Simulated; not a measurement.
# Al4Sc2Ge2Ni, r2SCAN: a self-consistent calculation at fixed positions

Program: an electronic-structure code (development build), plane waves with its own PAW datasets. The cell is a known structure type with other elements put in, at an estimated volume. It was generated, and needn't be a real material.

## Input

Lengths are in Å, energies in eV and positions fractional. Keys for the starting density, mixing and convergence are left out.

```yaml
crystal:
  lattice:
    - [0.0, 3.950489, 0.0]
    - [3.950489, 0.0, 0.0]
    - [1.975245, 1.975245, -9.24117]
  atoms:
    - { symbol: Al, position: [0.0672, 0.5672, 0.8656] }
    - { symbol: Al, position: [0.5672, 0.0672, 0.8656] }
    - { symbol: Al, position: [0.9328, 0.4328, 0.1344] }
    - { symbol: Al, position: [0.4328, 0.9328, 0.1344] }
    - { symbol: Sc, position: [0.1864, 0.1864, 0.6272] }
    - { symbol: Sc, position: [0.8136, 0.8136, 0.3728] }
    - { symbol: Ge, position: [0.3383, 0.3383, 0.3234] }
    - { symbol: Ge, position: [0.6617, 0.6617, 0.6766] }
    - { symbol: Ni, position: [0.0, 0.0, 0.0] }
kpoints:
  mp_grid: { grid: [5, 5, 2], shift: [0.5, 0.5, 0.5] }
magnetization:
  spin_polarized: false
scf:
  occupations: { method: fermi_dirac, width: 0.0861 }
  lower_state_search: "off"
hamiltonian:
  pseudopotentials: { kind: paw }
  xc: r2scan
basis:
  ecutwfc: 500
```

## Result

- Free energy: -20899.2767 eV per cell, -2322.1419 eV per atom (its zero depends on the PAW datasets)
- Energy extrapolated to zero smearing: -20899.2380 eV per cell
- Valence electrons: 80
- k-points at the start of the run: 15
- Spin: not polarised

Electrons near each atom are the smooth valence density's integral over a sphere (radii in Å: Al 1.40, Sc 1.40, Ge 1.40, Ni 1.38). The spheres may overlap, only waves up to 11 Å⁻¹ are summed, and the values aren't ionic charges.

| Atom | Electrons |
|---|---|
| Al 1 | 2.54 |
| Al 2 | 2.54 |
| Al 3 | 2.54 |
| Al 4 | 2.54 |
| Sc 5 | 9.53 |
| Sc 6 | 9.53 |
| Ge 7 | 13.27 |
| Ge 8 | 13.27 |
| Ni 9 | 18.51 |

Long-wave Fourier components of the smooth valence density, as its integral over the cell times exp(-iG·r), in electrons:

| h k l | d, Å | Re | Im |
|---|---|---|---|
| 0 0 1 | 9.241 | -1.96 | 0.00 |
| 0 0 2 | 4.621 | 0.67 | 0.00 |
| 0 1 1 | 3.863 | 9.53 | 0.00 |
| 1 0 1 | 3.863 | 9.53 | 0.00 |
| 0 1 0 | 3.863 | 9.53 | 0.00 |
| 1 0 0 | 3.863 | 9.53 | 0.00 |
| 0 1 -1 | 3.325 | 22.1 | 0.00 |
| 1 0 -1 | 3.325 | 22.1 | 0.00 |
| 0 1 2 | 3.325 | 22.1 | 0.00 |
| 1 0 2 | 3.325 | 22.1 | 0.00 |
| 0 0 3 | 3.080 | 40.9 | 0.00 |
| 1 1 1 | 2.793 | 42.1 | 0.00 |
| 1 -1 0 | 2.793 | 42.1 | 0.00 |
| 0 1 3 | 2.699 | 16.7 | 0.00 |

This state isn't known to be the ground state.
